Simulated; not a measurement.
# SLa, PBE with spin-orbit coupling: a self-consistent calculation at fixed positions

Program: an electronic-structure code (development build), plane waves with its own PAW datasets. The cell is a known structure type with other elements put in, at an estimated volume. It was generated, and needn't be a real material.

## Input

Lengths are in Å, energies in eV and positions fractional. Keys for the starting density, mixing and convergence are left out.

```yaml
crystal:
  lattice:
    - [3.831283, 0.0, 0.0]
    - [-1.915641, 3.317994, 0.0]
    - [0.0, 0.0, 3.659733]
  atoms:
    - { symbol: S, position: [0.3333, 0.6667, 0.5] }
    - { symbol: La, position: [0.0, 0.0, 0.0] }
kpoints:
  mp_grid: { grid: [5, 5, 5], shift: [0.0, 0.0, 0.0] }
magnetization:
  noncollinear: true
  spin_orbit: true
scf:
  occupations: { method: gaussian, width: 0.037 }
hamiltonian:
  pseudopotentials: { kind: paw_fr }
  xc: pbe
basis:
  ecutwfc: 420
```

## Result

- Free energy: -7161.1899 eV per cell, -3580.5949 eV per atom (its zero depends on the PAW datasets)
- Energy extrapolated to zero smearing: -7161.1889 eV per cell
- Valence electrons: 17
- k-points at the start of the run: 27
- Spin: spinor wavefunctions, with every site's spin moment under 0.01 μB

Electrons near each atom are the smooth valence density's integral over a sphere (radii in Å: S 1.32, La 1.40). The spheres may overlap, only waves up to 11 Å⁻¹ are summed, and the values aren't ionic charges.

| Atom | Electrons |
|---|---|
| S 1 | 5.50 |
| La 2 | 8.35 |

Long-wave Fourier components of the smooth valence density, as its integral over the cell times exp(-iG·r), in electrons:

| h k l | d, Å | Re | Im |
|---|---|---|---|
| 0 0 1 | 3.660 | 1.81 | 0.00 |
| 1 0 0 | 3.318 | 3.19 | -2.74 |
| 0 1 0 | 3.318 | 3.19 | 2.74 |
| 1 -1 0 | 3.318 | 3.19 | 2.73 |
| 0 1 1 | 2.458 | 3.51 | -1.46 |
| 0 1 -1 | 2.458 | 3.51 | -1.46 |
| 1 0 1 | 2.458 | 3.51 | 1.46 |
| 1 0 -1 | 2.458 | 3.51 | 1.46 |
| 1 -1 1 | 2.458 | 3.51 | -1.46 |
| 1 -1 -1 | 2.458 | 3.51 | -1.46 |
| 1 1 0 | 1.916 | 1.84 | 0.00 |
| 2 -1 0 | 1.916 | 1.84 | 0.00 |
| 1 -2 0 | 1.916 | 1.84 | 0.00 |
| 0 0 2 | 1.830 | 1.44 | 0.00 |

This state isn't known to be the ground state.
